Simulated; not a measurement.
# Bi2Ba2S8B2, r2SCAN: a self-consistent calculation at fixed positions

Program: an electronic-structure code (development build), plane waves with its own PAW datasets. The cell matches entry 4316058 of the Crystallography Open Database, at 0.967 times its volume per atom.

## Input

Lengths are in Å, energies in eV and positions fractional. Keys for the starting density, mixing and convergence are left out.

```yaml
crystal:
  lattice:
    - [7.41029772, 3.08776413, 0.0]
    - [7.41029772, -3.08776413, 0.0]
    - [1.50340698, 0.0, -7.32140777]
  atoms:
    - { symbol: Bi, position: [0.4535, 0.4535, 0.2573] }
    - { symbol: Bi, position: [0.5465, 0.5465, 0.7427] }
    - { symbol: Ba, position: [0.81908, 0.81908, 0.69226] }
    - { symbol: Ba, position: [0.18092, 0.18092, 0.30774] }
    - { symbol: S, position: [0.3411, 0.3411, 0.5497] }
    - { symbol: S, position: [0.6589, 0.6589, 0.4503] }
    - { symbol: S, position: [0.9657, 0.9657, 0.3195] }
    - { symbol: S, position: [0.0343, 0.0343, 0.6805] }
    - { symbol: S, position: [0.61098, 0.10818, 0.0688] }
    - { symbol: S, position: [0.89182, 0.38902, 0.9312] }
    - { symbol: S, position: [0.38902, 0.89182, 0.9312] }
    - { symbol: S, position: [0.10818, 0.61098, 0.0688] }
    - { symbol: B, position: [0.8969, 0.8969, 0.1556] }
    - { symbol: B, position: [0.1031, 0.1031, 0.8444] }
kpoints:
  mp_grid: { grid: [3, 3, 3], shift: [0.0, 0.0, 0.5] }
magnetization:
  spin_polarized: false
scf:
  occupations: { method: fermi_dirac }
  lower_state_search: "off"
hamiltonian:
  pseudopotentials: { kind: paw }
  xc: r2scan
basis:
  ecutwfc: 500
```

## Result

- Free energy: -44325.9691 eV per cell, -3166.1407 eV per atom (its zero depends on the PAW datasets)
- Energy extrapolated to zero smearing: -44325.9691 eV per cell
- Valence electrons: 104
- k-points at the start of the run: 10
- Spin: not polarised

Electrons near each atom are the smooth valence density's integral over a sphere (radii in Å: Bi 1.40, Ba 1.40, S 1.32, B 1.15). The spheres may overlap, only waves up to 11 Å⁻¹ are summed, and the values aren't ionic charges.

| Atom | Electrons |
|---|---|
| Bi 1 | 12.71 |
| Bi 2 | 12.71 |
| Ba 3 | 7.33 |
| Ba 4 | 7.33 |
| S 5 | 5.34 |
| S 6 | 5.34 |
| S 7 | 5.61 |
| S 8 | 5.61 |
| S 9 | 5.56 |
| S 10 | 5.56 |
| S 11 | 5.56 |
| S 12 | 5.56 |
| B 13 | 3.48 |
| B 14 | 3.48 |

Long-wave Fourier components of the smooth valence density, as the integral over the cell of the density times exp(-iG·r), in electrons:

| h k l | d, Å | Re | Im |
|---|---|---|---|
| 0 0 1 | 7.321 | 0.51 | 0.00 |
| 1 1 0 | 7.259 | 14.0 | 0.00 |
| 1 1 1 | 5.767 | 15.7 | 0.00 |
| 0 1 0 | 5.683 | -9.24 | 0.00 |
| 1 0 0 | 5.683 | -9.24 | 0.00 |
| 1 1 -1 | 4.703 | -15.1 | 0.00 |
| 0 1 1 | 4.671 | -8.42 | 0.00 |
| 1 0 1 | 4.671 | -8.42 | 0.00 |
| 0 1 -1 | 4.327 | 11.8 | 0.00 |
| 1 0 -1 | 4.327 | 11.8 | 0.00 |
| 1 2 0 | 3.809 | -9.97 | 0.00 |
| 2 1 0 | 3.809 | -9.97 | 0.00 |
| 0 0 2 | 3.661 | -16.6 | 0.00 |
| 2 2 0 | 3.629 | -9.93 | 0.00 |

This state isn't known to be the ground state.
